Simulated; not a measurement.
# F6MoNa, RPBE with spin-orbit coupling: a self-consistent calculation at fixed positions

Program: an electronic-structure code (development build), plane waves with its own PAW datasets. The cell is strained, with displaced atoms. It was generated, and needn't be a real material.

## Input

Lengths are in Å, energies in eV and positions fractional. Keys for the starting density, mixing and convergence are left out.

```yaml
crystal:
  lattice:
    - [0.035138, 4.166676, 4.111186]
    - [4.173521, 0.094856, 4.051468]
    - [4.21653, 4.149966, 0.051848]
  atoms:
    - { symbol: F, position: [0.77136, 0.233476, 0.189663] }
    - { symbol: F, position: [0.217336, 0.775312, 0.222035] }
    - { symbol: F, position: [0.184374, 0.766395, 0.840308] }
    - { symbol: F, position: [0.787842, 0.197262, 0.788233] }
    - { symbol: F, position: [0.208365, 0.257158, 0.775884] }
    - { symbol: F, position: [0.768761, 0.821203, 0.208708] }
    - { symbol: Mo, position: [0.000438, 0.030989, 0.989145], spin: 2, spin_axis: [0.71268, 0.70143, 0.00876] }
    - { symbol: Na, position: [0.450448, 0.501828, 0.513247] }
kpoints:
  mp_grid: { grid: [4, 4, 4], shift: [0.0, 0.0, 0.0] }
magnetization:
  noncollinear: true
  spin_orbit: true
scf:
  occupations: { method: methfessel_paxton, width: 0.0291 }
hamiltonian:
  pseudopotentials: { kind: paw_fr }
  xc: rpbe
basis:
  ecutwfc: 420
```

## Result

- Free energy: -11317.6694 eV per cell, -1414.7087 eV per atom (its zero depends on the PAW datasets)
- Energy extrapolated to zero smearing: -11317.6694 eV per cell
- Valence electrons: 65
- k-points at the start of the run: 64
- Spin: spinor wavefunctions
- Total spin moment of the cell: about (0.7, 0.6, 0.0) μB

Electrons near each atom are the smooth valence density's integral over a sphere (radii in Å: F 0.96, Mo 1.40, Na 1.40). The spheres may overlap, only waves up to 11 Å⁻¹ are summed, and the values aren't ionic charges. The spin moments are the program's own, under a smooth weight round each atom that overlaps its neighbours', so an atom can show some of a neighbour's spin and they needn't add up to the total.

| Atom | Electrons | Spin moment (x, y, z), μB |
|---|---|---|
| F 1 | 6.90 | 0.07, 0.06, 0.01 |
| F 2 | 6.80 | 0.09, 0.08, -0.01 |
| F 3 | 6.84 | 0.04, 0.04, 0.01 |
| F 4 | 6.88 | 0.12, 0.11, -0.01 |
| F 5 | 6.87 | 0.09, 0.08, -0.02 |
| F 6 | 6.83 | 0.07, 0.07, -0.01 |
| Mo 7 | 15.76 | 0.47, 0.42, -0.03 |
| Na 8 | 8.46 | 0.00, 0.00, 0.00 |

Long-wave Fourier components of the smooth valence density, as the integral over the cell of the density times exp(-iG·r), in electrons:

| h k l | d, Å | Re | Im |
|---|---|---|---|
| 1 1 1 | 4.820 | 11.3 | -2.96 |
| 1 0 0 | 4.767 | 11.7 | -1.79 |
| 0 0 1 | 4.738 | 13.8 | 0.76 |
| 0 1 0 | 4.673 | 9.34 | -2.11 |
| 0 1 1 | 4.177 | 31.3 | -2.71 |
| 1 0 1 | 4.109 | 29.8 | 4.86 |
| 1 1 0 | 4.054 | 29.4 | 4.89 |
| 1 1 2 | 2.957 | 6.97 | -0.09 |
| 2 1 1 | 2.926 | 3.51 | 4.69 |
| 1 0 -1 | 2.913 | 6.42 | 0.11 |
| 1 2 1 | 2.906 | 4.91 | 3.54 |
| 1 -1 0 | 2.902 | 4.17 | 6.48 |
| 0 1 -1 | 2.847 | 4.33 | 1.27 |
| 1 2 2 | 2.526 | -4.59 | -2.43 |

This state isn't known to be the ground state.
